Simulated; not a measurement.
# S8Sc4Mn2, PBE: a self-consistent calculation at fixed positions

Program: an electronic-structure code (development build), plane waves with its own PAW datasets. The cell is strained, with displaced atoms. It was generated, and needn't be a real material.

## Input

Lengths are in Å, energies in eV and positions fractional. Keys for the starting density, mixing and convergence are left out.

```yaml
crystal:
  lattice:
    - [-0.017107, 5.370551, 5.387035]
    - [5.367137, -0.016984, 5.386912]
    - [5.36258, 5.365871, -0.012427]
  atoms:
    - { symbol: S, position: [0.279854, 0.250156, 0.250964] }
    - { symbol: S, position: [0.266999, 0.747663, 0.739959] }
    - { symbol: S, position: [0.281212, 0.246648, 0.731108] }
    - { symbol: S, position: [0.757238, 0.270801, 0.738243] }
    - { symbol: S, position: [0.717241, 0.280442, 0.263424] }
    - { symbol: S, position: [0.75065, 0.717987, 0.754757] }
    - { symbol: S, position: [0.248778, 0.731262, 0.256571] }
    - { symbol: S, position: [0.7396, 0.740252, 0.244842] }
    - { symbol: Sc, position: [0.475991, 0.512063, 0.515825] }
    - { symbol: Sc, position: [0.972173, 0.508826, 0.538772] }
    - { symbol: Sc, position: [0.501481, 0.482017, 0.031546] }
    - { symbol: Sc, position: [0.481082, 0.999224, 0.531083] }
    - { symbol: Mn, position: [0.13546, 0.108636, 0.122631] }
    - { symbol: Mn, position: [0.867822, 0.872222, 0.875064] }
kpoints:
  mp_grid: { grid: [3, 3, 3], shift: [0.5, 0.5, 0.0] }
magnetization:
  spin_polarized: false
scf:
  occupations: { method: fermi_dirac }
  lower_state_search: "off"
hamiltonian:
  pseudopotentials: { kind: paw }
  xc: pbe
basis:
  ecutwfc: 420
```

## Result

- Free energy: -23572.2558 eV per cell, -1683.7326 eV per atom (its zero depends on the PAW datasets)
- Energy extrapolated to zero smearing: -23571.8885 eV per cell
- Valence electrons: 122
- k-points at the start of the run: 14
- Spin: not polarised

Electrons near each atom are the smooth valence density's integral over a sphere (radii in Å: S 1.32, Sc 1.40, Mn 1.40). The spheres may overlap, only waves up to 11 Å⁻¹ are summed, and the values aren't ionic charges.

| Atom | Electrons |
|---|---|
| S 1 | 5.34 |
| S 2 | 5.39 |
| S 3 | 5.44 |
| S 4 | 5.37 |
| S 5 | 5.37 |
| S 6 | 5.48 |
| S 7 | 5.40 |
| S 8 | 5.31 |
| Sc 9 | 9.58 |
| Sc 10 | 9.62 |
| Sc 11 | 9.63 |
| Sc 12 | 9.53 |
| Mn 13 | 14.06 |
| Mn 14 | 14.19 |

Long-wave Fourier components of the smooth valence density, as its integral over the cell times exp(-iG·r), in electrons:

| h k l | d, Å | Re | Im |
|---|---|---|---|
| 1 0 0 | 6.222 | -4.07 | -0.87 |
| 0 1 0 | 6.222 | -2.12 | 1.36 |
| 0 0 1 | 6.215 | -0.61 | 3.13 |
| 1 1 1 | 6.196 | 0.72 | -3.55 |
| 1 1 0 | 5.393 | -0.09 | -0.99 |
| 1 0 1 | 5.377 | -1.06 | 3.82 |
| 0 1 1 | 5.373 | 1.15 | -0.28 |
| 0 1 -1 | 3.812 | 23.6 | -0.24 |
| 1 0 -1 | 3.811 | 23.7 | -0.97 |
| 1 -1 0 | 3.808 | 23.2 | -6.63 |
| 2 1 1 | 3.803 | -23.2 | 0.23 |
| 1 2 1 | 3.802 | -23.3 | -1.96 |
| 1 1 2 | 3.793 | -22.9 | 1.19 |
| 1 1 -1 | 3.253 | 25.2 | 5.99 |

This state isn't known to be the ground state.
